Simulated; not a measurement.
# BrC4F6, PBE: a self-consistent calculation at fixed positions

Program: an electronic-structure code (development build), plane waves with its own PAW datasets. The cell is a known structure type with other elements put in, then strained and with its atoms displaced. It was generated, and needn't be a real material.

## Input

Lengths are in Å, energies in eV and positions fractional. Keys for the starting density, mixing and convergence are left out.

```yaml
crystal:
  lattice:
    - [5.249244, 0.081906, -0.207198]
    - [-1.701024, 5.411839, 0.162259]
    - [-2.511785, -2.262424, 5.555078]
  atoms:
    - { symbol: Br, position: [0.005476, 0.002018, 0.005347] }
    - { symbol: C, position: [0.209108, 0.121958, 0.807415] }
    - { symbol: C, position: [0.785207, 0.855054, 0.181678] }
    - { symbol: F, position: [0.387724, 0.008971, 0.745946] }
    - { symbol: F, position: [0.609414, 0.985678, 0.261779] }
    - { symbol: C, position: [0.187498, 0.32395, 0.724963] }
    - { symbol: C, position: [0.812206, 0.664284, 0.264531] }
    - { symbol: F, position: [0.336026, 0.401422, 0.624573] }
    - { symbol: F, position: [0.663727, 0.590437, 0.389124] }
    - { symbol: F, position: [0.030528, 0.455788, 0.786516] }
    - { symbol: F, position: [0.96343, 0.536948, 0.207795] }
kpoints:
  mp_grid: { grid: [4, 4, 4], shift: [0.5, 0.0, 0.5] }
magnetization:
  spin_polarized: false
scf:
  occupations: { method: fermi_dirac }
  lower_state_search: "off"
hamiltonian:
  pseudopotentials: { kind: paw }
  xc: pbe
basis:
  ecutwfc: 420
```

## Result

- Free energy: -8626.1996 eV per cell, -784.2000 eV per atom (its zero depends on the PAW datasets)
- Energy extrapolated to zero smearing: -8626.1183 eV per cell
- Valence electrons: 65
- k-points at the start of the run: 32
- Spin: not polarised

Electrons near each atom are the smooth valence density's integral over a sphere (radii in Å: Br 1.40, C 1.06, F 0.96). The spheres may overlap, only waves up to 11 Å⁻¹ are summed, and the values aren't ionic charges.

| Atom | Electrons |
|---|---|
| Br 1 | 6.16 |
| C 2 | 4.42 |
| C 3 | 4.31 |
| F 4 | 6.74 |
| F 5 | 6.66 |
| C 6 | 5.47 |
| C 7 | 5.23 |
| F 8 | 6.91 |
| F 9 | 6.76 |
| F 10 | 6.77 |
| F 11 | 6.83 |

Long-wave Fourier components of the smooth valence density, as its integral over the cell times exp(-iG·r), in electrons:

| h k l | d, Å | Re | Im |
|---|---|---|---|
| 0 0 1 | 5.490 | 0.09 | 0.28 |
| 0 1 0 | 5.072 | -3.62 | -0.16 |
| 1 0 -1 | 4.790 | -15.4 | -0.21 |
| 0 1 -1 | 4.656 | -7.34 | 0.09 |
| 1 0 0 | 4.331 | 4.25 | 0.09 |
| 1 -1 0 | 4.281 | 4.48 | -0.65 |
| 1 -1 -1 | 3.760 | -2.82 | -0.37 |
| 1 1 -1 | 3.259 | -1.93 | -0.12 |
| 0 1 1 | 3.195 | 22.9 | 0.40 |
| 1 0 -2 | 3.159 | 5.66 | 1.81 |
| 1 -1 1 | 3.090 | -6.64 | 0.10 |
| 0 1 -2 | 2.890 | 3.31 | -0.17 |
| 1 1 -2 | 2.830 | 13.0 | -0.55 |
| 1 0 1 | 2.780 | 31.0 | -0.20 |

This state isn't known to be the ground state.
